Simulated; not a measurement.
# MnBr2, LDA: a self-consistent calculation at fixed positions

Program: an electronic-structure code (development build), plane waves with its own PAW datasets. The cell is strained, with displaced atoms. It was generated, and needn't be a real material.

## Input

Lengths are in Å, energies in eV and positions fractional. Keys for the starting density, mixing and convergence are left out.

```yaml
crystal:
  lattice:
    - [3.800292, 0.050211, 0.00027]
    - [-1.856662, 3.451098, 0.073534]
    - [0.000438, 0.137843, 6.354842]
  atoms:
    - { symbol: Mn, position: [0.009859, 0.029662, 0.992272] }
    - { symbol: Br, position: [0.336831, 0.63638, 0.261908] }
    - { symbol: Br, position: [0.628741, 0.304203, 0.749738] }
kpoints:
  mp_grid: { grid: [5, 5, 3], shift: [0.0, 0.5, 0.5] }
magnetization:
  spin_polarized: false
scf:
  occupations: { method: fermi_dirac }
  lower_state_search: "off"
hamiltonian:
  pseudopotentials: { kind: paw }
  xc: lda
basis:
  ecutwfc: 420
```

## Result

- Free energy: -9227.6211 eV per cell, -3075.8737 eV per atom (its zero depends on the PAW datasets)
- Energy extrapolated to zero smearing: -9227.4705 eV per cell
- Valence electrons: 29
- k-points at the start of the run: 38
- Spin: not polarised

Electrons near each atom are the smooth valence density's integral over a sphere (radii in Å: Mn 1.40, Br 1.40). The spheres may overlap, only waves up to 11 Å⁻¹ are summed, and the values aren't ionic charges.

| Atom | Electrons |
|---|---|
| Mn 1 | 13.92 |
| Br 2 | 5.94 |
| Br 3 | 5.98 |

Long-wave Fourier components of the smooth valence density, as its integral over the cell times exp(-iG·r), in electrons:

| h k l | d, Å | Re | Im |
|---|---|---|---|
| 0 0 1 | 6.351 | 13.1 | 0.64 |
| 0 1 0 | 3.473 | 7.48 | -2.75 |
| 1 0 0 | 3.370 | 6.87 | -1.15 |
| 1 -1 0 | 3.298 | 8.31 | 1.56 |
| 0 0 2 | 3.175 | 4.43 | 1.53 |
| 0 1 1 | 3.104 | 15.6 | -0.67 |
| 1 0 1 | 3.002 | 6.00 | -0.46 |
| 0 1 -1 | 2.994 | 5.38 | -3.53 |
| 1 0 -1 | 2.952 | 14.5 | -0.52 |
| 1 -1 -1 | 2.952 | 5.26 | 1.00 |
| 1 -1 1 | 2.902 | 14.9 | 1.21 |
| 0 1 2 | 2.395 | 10.3 | -0.64 |
| 1 0 2 | 2.335 | 10.7 | 0.38 |
| 1 -1 -2 | 2.312 | 9.88 | 0.23 |

This state isn't known to be the ground state.
